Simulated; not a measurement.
# NiAgO2, a composed functional: a self-consistent calculation at fixed positions

Program: an electronic-structure code (development build), plane waves with its own PAW datasets. The cell is strained, with displaced atoms. It was generated, and needn't be a real material.

## Input

Lengths are in Å, energies in eV and positions fractional. Keys for the starting density, mixing and convergence are left out.

```yaml
crystal:
  lattice:
    - [2.995927, -0.015926, 0.043968]
    - [-1.511756, 2.583764, -0.025853]
    - [0.100802, -1.726504, 6.121774]
  atoms:
    - { symbol: Ni, position: [0.507309, 0.026613, 0.494128], spin: 2.0 }
    - { symbol: Ag, position: [0.982778, 0.898573, 0.988257] }
    - { symbol: O, position: [0.148594, 0.254827, 0.322442] }
    - { symbol: O, position: [0.901685, 0.746077, 0.629382] }
kpoints:
  mp_grid: { grid: [7, 7, 3], shift: [0, 0, 0] }
magnetization:
  spin_polarized: true
scf:
  occupations: { method: fermi_dirac }
hamiltonian:
  pseudopotentials: { kind: paw }
  xc:
    exchange: hjs_pbesol
    correlation: pbesol
    exx: { coeff: 0.335, omega: 0.214 }
basis:
  ecutwfc: 420
```

## Result

- Free energy: -14491.3966 eV per cell, -3622.8491 eV per atom (its zero depends on the PAW datasets)
- Energy extrapolated to zero smearing: -14491.3964 eV per cell
- Valence electrons: 49
- k-points at the start of the run: 74
- Spin: collinear
- Total spin moment of the cell: about 1.0 μB

Electrons near each atom are the smooth valence density's integral over a sphere (radii in Å: Ni 1.38, Ag 1.40, O 0.95). The spheres may overlap, only waves up to 11 Å⁻¹ are summed, and the values aren't ionic charges. The spin moments are the program's own, from other spheres that don't overlap.

| Atom | Electrons | Spin moment, μB |
|---|---|---|
| Ni 1 | 18.35 | 1.00 |
| Ag 2 | 18.09 | -0.01 |
| O 3 | 5.66 | -0.03 |
| O 4 | 5.73 | -0.01 |

Long-wave Fourier components of the smooth valence density, as its integral over the cell times exp(-iG·r), in electrons:

| h k l | d, Å | Re | Im |
|---|---|---|---|
| 0 0 1 | 6.117 | -5.91 | -0.34 |
| 0 0 2 | 3.059 | 23.1 | 1.94 |
| 1 -1 0 | 2.566 | 2.67 | -7.94 |
| 1 0 0 | 2.561 | 4.29 | 0.90 |
| 0 1 -1 | 2.552 | 3.83 | 7.36 |
| 1 -1 1 | 2.521 | 23.5 | -2.87 |
| 0 1 0 | 2.478 | 20.4 | 4.41 |
| 1 0 -1 | 2.466 | 24.0 | -1.06 |
| 1 0 1 | 2.270 | 14.3 | 1.74 |
| 0 1 -2 | 2.249 | 13.5 | 3.77 |
| 1 -1 -1 | 2.237 | 12.8 | -2.46 |
| 1 -1 2 | 2.150 | -8.14 | -6.46 |
| 0 1 1 | 2.106 | -9.08 | 6.55 |
| 1 0 -2 | 2.086 | -6.93 | 3.48 |

This state isn't known to be the ground state.
